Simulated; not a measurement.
# F6VHf, PBE: a self-consistent calculation at fixed positions

Program: an electronic-structure code (development build), plane waves with its own PAW datasets. The cell is disordered. It was generated, and needn't be a real material.

## Input

Lengths are in Å, energies in eV and positions fractional. Keys for the starting density, mixing and convergence are left out.

```yaml
crystal:
  lattice:
    - [4.825559, -1.028307, 0.242871]
    - [-0.326539, 5.269503, 0.674328]
    - [0.096018, -0.104415, 5.538855]
  atoms:
    - { symbol: F, position: [0.05783, 0.448973, 0.787562] }
    - { symbol: F, position: [0.393655, 0.948747, 0.804573] }
    - { symbol: F, position: [0.876431, 0.665507, 0.535747] }
    - { symbol: F, position: [0.299619, 0.867897, 0.468998] }
    - { symbol: F, position: [0.687052, 0.279043, 0.993381] }
    - { symbol: F, position: [0.704746, 0.969281, 0.540105] }
    - { symbol: V, position: [0.84112, 0.812603, 0.992549] }
    - { symbol: Hf, position: [0.194385, 0.362556, 0.28939] }
kpoints:
  mp_grid: { grid: [4, 4, 4], shift: [0.5, 0.5, 0.5] }
magnetization:
  spin_polarized: false
scf:
  occupations: { method: fermi_dirac }
  lower_state_search: "off"
hamiltonian:
  pseudopotentials: { kind: paw }
  xc: pbe
basis:
  ecutwfc: 420
```

## Result

- Free energy: -23469.0075 eV per cell, -2933.6259 eV per atom (its zero depends on the PAW datasets)
- Energy extrapolated to zero smearing: -23468.8031 eV per cell
- Valence electrons: 81
- k-points at the start of the run: 32
- Spin: not polarised

Electrons near each atom are the smooth valence density's integral over a sphere (radii in Å: F 0.96, V 1.40, Hf 1.40). The spheres may overlap, only waves up to 11 Å⁻¹ are summed, and the values aren't ionic charges.

| Atom | Electrons |
|---|---|
| F 1 | 6.54 |
| F 2 | 6.51 |
| F 3 | 6.52 |
| F 4 | 6.50 |
| F 5 | 6.53 |
| F 6 | 6.51 |
| V 7 | 11.16 |
| Hf 8 | 23.13 |

Long-wave Fourier components of the smooth valence density, as its integral over the cell times exp(-iG·r), in electrons:

| h k l | d, Å | Re | Im |
|---|---|---|---|
| 0 0 1 | 5.480 | -3.45 | -6.19 |
| 0 1 0 | 5.096 | -3.75 | -1.46 |
| 1 0 0 | 4.745 | 12.1 | -7.02 |
| 1 -1 0 | 4.061 | -1.17 | 11.7 |
| 0 1 1 | 4.000 | -15.8 | 8.28 |
| 1 0 1 | 3.783 | -16.1 | 7.46 |
| 0 1 -1 | 3.511 | 13.7 | -15.7 |
| 1 0 -1 | 3.419 | 15.2 | 15.4 |
| 1 -1 -1 | 3.289 | -10.2 | 10.4 |
| 1 -1 1 | 3.238 | 16.0 | -22.5 |
| 1 1 0 | 3.083 | -29.1 | 11.2 |
| 1 1 1 | 2.870 | 13.8 | 8.40 |
| 0 0 2 | 2.740 | 3.73 | 11.7 |
| 0 1 2 | 2.556 | 22.2 | 16.8 |

This state isn't known to be the ground state.
